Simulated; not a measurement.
# RbHgF3, Hartree-Fock: a self-consistent calculation at fixed positions

Program: an electronic-structure code (development build), plane waves with its own PAW datasets. The cell is a known structure type with other elements put in, at an estimated volume. It was generated, and needn't be a real material.

## Input

Lengths are in Å, energies in eV and positions fractional. Keys for the starting density, mixing and convergence are left out.

```yaml
crystal:
  lattice:
    - [4.605227, 0.0, 0.0]
    - [0.0, 4.605227, 0.0]
    - [0.0, 0.0, 4.605227]
  atoms:
    - { symbol: Rb, position: [0.0, 0.0, 0.0] }
    - { symbol: Hg, position: [0.5, 0.5, 0.5] }
    - { symbol: F, position: [0.0, 0.5, 0.5] }
    - { symbol: F, position: [0.5, 0.0, 0.5] }
    - { symbol: F, position: [0.5, 0.5, 0.0] }
kpoints:
  mp_grid: { grid: [2, 2, 2], shift: [0, 0, 0] }
magnetization:
  spin_polarized: false
scf:
  occupations: { method: gaussian, width: 0.0788 }
hamiltonian:
  pseudopotentials: { kind: paw }
  xc: hf
basis:
  ecutwfc: 420
```

## Result

The hybrid ran on the mesh above. Its free energy and density were then corrected to a 4×4×4 mesh, by adding the change that a PBE run showed between the two meshes.

- Free energy: -19310.3214 eV per cell, -3862.0643 eV per atom (its zero depends on the PAW datasets)
- Valence electrons: 50
- k-points at the start of the run: 4
- Spin: not polarised

Electrons near each atom are the smooth valence density's integral over a sphere (radii in Å: Rb 1.40, Hg 1.40, F 0.96). The spheres may overlap, only waves up to 11 Å⁻¹ are summed, and the values aren't ionic charges.

| Atom | Electrons |
|---|---|
| Rb 1 | 7.43 |
| Hg 2 | 18.22 |
| F 3 | 6.81 |
| F 4 | 6.81 |
| F 5 | 6.81 |

Long-wave Fourier components of the smooth valence density, as its integral over the cell times exp(-iG·r), in electrons:

| h k l | d, Å | Re | Im |
|---|---|---|---|
| 0 0 1 | 4.605 | -16.3 | 0.00 |
| 0 1 0 | 4.605 | -16.3 | 0.00 |
| 1 0 0 | 4.605 | -16.3 | 0.00 |
| 0 1 1 | 3.256 | 12.0 | 0.00 |
| 0 1 -1 | 3.256 | 12.0 | 0.00 |
| 1 0 1 | 3.256 | 12.0 | 0.00 |
| 1 0 -1 | 3.256 | 12.0 | 0.00 |
| 1 1 0 | 3.256 | 12.0 | 0.00 |
| 1 -1 0 | 3.256 | 12.0 | 0.00 |
| 1 1 1 | 2.659 | 7.87 | 0.00 |
| 1 1 -1 | 2.659 | 7.87 | 0.00 |
| 1 -1 1 | 2.659 | 7.87 | 0.00 |
| 1 -1 -1 | 2.659 | 7.87 | 0.00 |
| 0 0 2 | 2.303 | 26.4 | 0.00 |

This state isn't known to be the ground state.
